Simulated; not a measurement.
# Y4Pd4Pb2, a composed functional: a self-consistent calculation at fixed positions

Program: an electronic-structure code (development build), plane waves with its own PAW datasets. The cell matches entry 1532869 of the Crystallography Open Database, at 0.965 times its volume per atom.

## Input

Lengths are in Å, energies in eV and positions fractional. Keys for the starting density, mixing and convergence are left out.

```yaml
crystal:
  lattice:
    - [7.6350702, 0.0, 0.0]
    - [0.0, 7.6350702, 0.0]
    - [0.0, 0.0, 3.63451952]
  atoms:
    - { symbol: "Y", position: [0.1734, 0.6734, 0.5] }
    - { symbol: "Y", position: [0.3266, 0.1734, 0.5] }
    - { symbol: "Y", position: [0.8266, 0.3266, 0.5] }
    - { symbol: "Y", position: [0.6734, 0.8266, 0.5] }
    - { symbol: Pd, position: [0.3749, 0.8749, 0.0] }
    - { symbol: Pd, position: [0.1251, 0.3749, 0.0] }
    - { symbol: Pd, position: [0.6251, 0.1251, 0.0] }
    - { symbol: Pd, position: [0.8749, 0.6251, 0.0] }
    - { symbol: Pb, position: [0.0, 0.0, 0.0] }
    - { symbol: Pb, position: [0.5, 0.5, 0.0] }
kpoints:
  mp_grid: { grid: [3, 3, 5], shift: [0.0, 0.0, 0.5] }
magnetization:
  spin_polarized: false
scf:
  occupations: { method: fermi_dirac, width: 0.0203 }
  lower_state_search: "off"
hamiltonian:
  pseudopotentials: { kind: paw }
  xc: { exchange: { rpbe: 0.12, b88: 0.88 }, correlation: lda }
basis:
  ecutwfc: 420
```

## Result

- Free energy: -67880.8913 eV per cell, -6788.0891 eV per atom (its zero depends on the PAW datasets)
- Energy extrapolated to zero smearing: -67880.8871 eV per cell
- Valence electrons: 144
- k-points at the start of the run: 9
- Spin: not polarised

Electrons near each atom are the smooth valence density's integral over a sphere (radii in Å: Y 1.40, Pd 1.40, Pb 1.40). The spheres may overlap, only waves up to 11 Å⁻¹ are summed, and the values aren't ionic charges.

| Atom | Electrons |
|---|---|
| Y 1 | 8.98 |
| Y 2 | 8.98 |
| Y 3 | 8.98 |
| Y 4 | 8.98 |
| Pd 5 | 17.51 |
| Pd 6 | 17.51 |
| Pd 7 | 17.51 |
| Pd 8 | 17.51 |
| Pb 9 | 12.22 |
| Pb 10 | 12.22 |

Long-wave Fourier components of the smooth valence density, as its integral over the cell times exp(-iG·r), in electrons:

| h k l | d, Å | Re | Im |
|---|---|---|---|
| 1 1 0 | 5.399 | -15.9 | 0.00 |
| 1 -1 0 | 5.399 | -15.9 | 0.00 |
| 0 2 0 | 3.817 | 3.35 | 0.00 |
| 2 0 0 | 3.817 | 3.35 | 0.00 |
| 0 0 1 | 3.635 | 45.9 | 0.00 |
| 1 2 0 | 3.414 | 18.8 | 0.00 |
| 1 -2 0 | 3.414 | -18.8 | 0.00 |
| 2 1 0 | 3.414 | -18.8 | 0.00 |
| 2 -1 0 | 3.414 | 18.8 | 0.00 |
| 1 1 1 | 3.015 | -3.79 | 0.00 |
| 1 1 -1 | 3.015 | -3.79 | 0.00 |
| 1 -1 1 | 3.015 | -3.79 | 0.00 |
| 1 -1 -1 | 3.015 | -3.79 | 0.00 |
| 2 2 0 | 2.699 | 19.5 | 0.00 |

This state isn't known to be the ground state.
